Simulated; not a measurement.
# Ca4Ga4Pt4, PBE: a self-consistent calculation at fixed positions

Program: an electronic-structure code (development build), plane waves with its own PAW datasets. The cell is a crystal's, with a point defect. It was generated, and needn't be a real material.

## Input

Lengths are in Å, energies in eV and positions fractional. Keys for the starting density, mixing and convergence are left out.

```yaml
crystal:
  lattice:
    - [7.08509, -0.051811, -0.079832]
    - [-0.031942, 4.444354, -0.142097]
    - [-0.0844, -0.243672, 7.590513]
  atoms:
    - { symbol: Ca, position: [0.011095, 0.218644, 0.672111] }
    - { symbol: Ca, position: [0.498682, 0.732934, 0.19283] }
    - { symbol: Ga, position: [0.529633, 0.286167, 0.794822] }
    - { symbol: Ca, position: [0.000345, 0.754567, 0.298084] }
    - { symbol: Ga, position: [0.179931, 0.241838, 0.087375] }
    - { symbol: Ga, position: [0.350081, 0.763427, 0.56637] }
    - { symbol: Ga, position: [0.674959, 0.300907, 0.410605] }
    - { symbol: Ca, position: [0.84221, 0.76593, 0.919306] }
    - { symbol: Pt, position: [0.299353, 0.219539, 0.417979] }
    - { symbol: Pt, position: [0.225618, 0.745481, 0.865489] }
    - { symbol: Pt, position: [0.747857, 0.189686, 0.104246] }
    - { symbol: Pt, position: [0.722342, 0.752086, 0.586788] }
kpoints:
  mp_grid: { grid: [3, 4, 3], shift: [0.5, 0.0, 0.0] }
magnetization:
  spin_polarized: false
scf:
  occupations: { method: methfessel_paxton, width: 0.0962 }
  lower_state_search: "off"
hamiltonian:
  pseudopotentials: { kind: paw }
  xc: pbe
basis:
  ecutwfc: 420
```

## Result

- Free energy: -72498.5605 eV per cell, -6041.5467 eV per atom (its zero depends on the PAW datasets)
- Energy extrapolated to zero smearing: -72498.5602 eV per cell
- Valence electrons: 164
- k-points at the start of the run: 19
- Spin: not polarised

Electrons near each atom are the smooth valence density's integral over a sphere (radii in Å: Ca 1.40, Ga 1.40, Pt 1.40). The spheres may overlap, only waves up to 11 Å⁻¹ are summed, and the values aren't ionic charges.

| Atom | Electrons |
|---|---|
| Ca 1 | 8.58 |
| Ca 2 | 8.59 |
| Ga 3 | 11.74 |
| Ca 4 | 8.54 |
| Ga 5 | 11.93 |
| Ga 6 | 12.33 |
| Ga 7 | 12.36 |
| Ca 8 | 8.99 |
| Pt 9 | 17.11 |
| Pt 10 | 16.99 |
| Pt 11 | 17.14 |
| Pt 12 | 17.11 |

Long-wave Fourier components of the smooth valence density, as the integral over the cell of the density times exp(-iG·r), in electrons:

| h k l | d, Å | Re | Im |
|---|---|---|---|
| 0 0 1 | 7.577 | -8.00 | 1.89 |
| 1 0 0 | 7.083 | -11.2 | -0.34 |
| 1 0 -1 | 5.235 | 9.54 | 1.00 |
| 1 0 1 | 5.116 | 18.4 | -1.82 |
| 0 1 0 | 4.437 | 5.07 | -4.70 |
| 0 1 -1 | 3.941 | 23.4 | -1.31 |
| 0 0 2 | 3.789 | 11.1 | -2.42 |
| 1 -1 0 | 3.787 | 1.64 | -5.76 |
| 1 1 0 | 3.734 | 8.46 | 3.84 |
| 0 1 1 | 3.726 | -17.3 | -7.09 |
| 2 0 0 | 3.542 | -35.8 | -5.86 |
| 1 -1 1 | 3.446 | -9.96 | 4.28 |
| 1 1 -1 | 3.441 | 13.3 | 5.78 |
| 1 0 -2 | 3.373 | -17.8 | 2.64 |

This state isn't known to be the ground state.
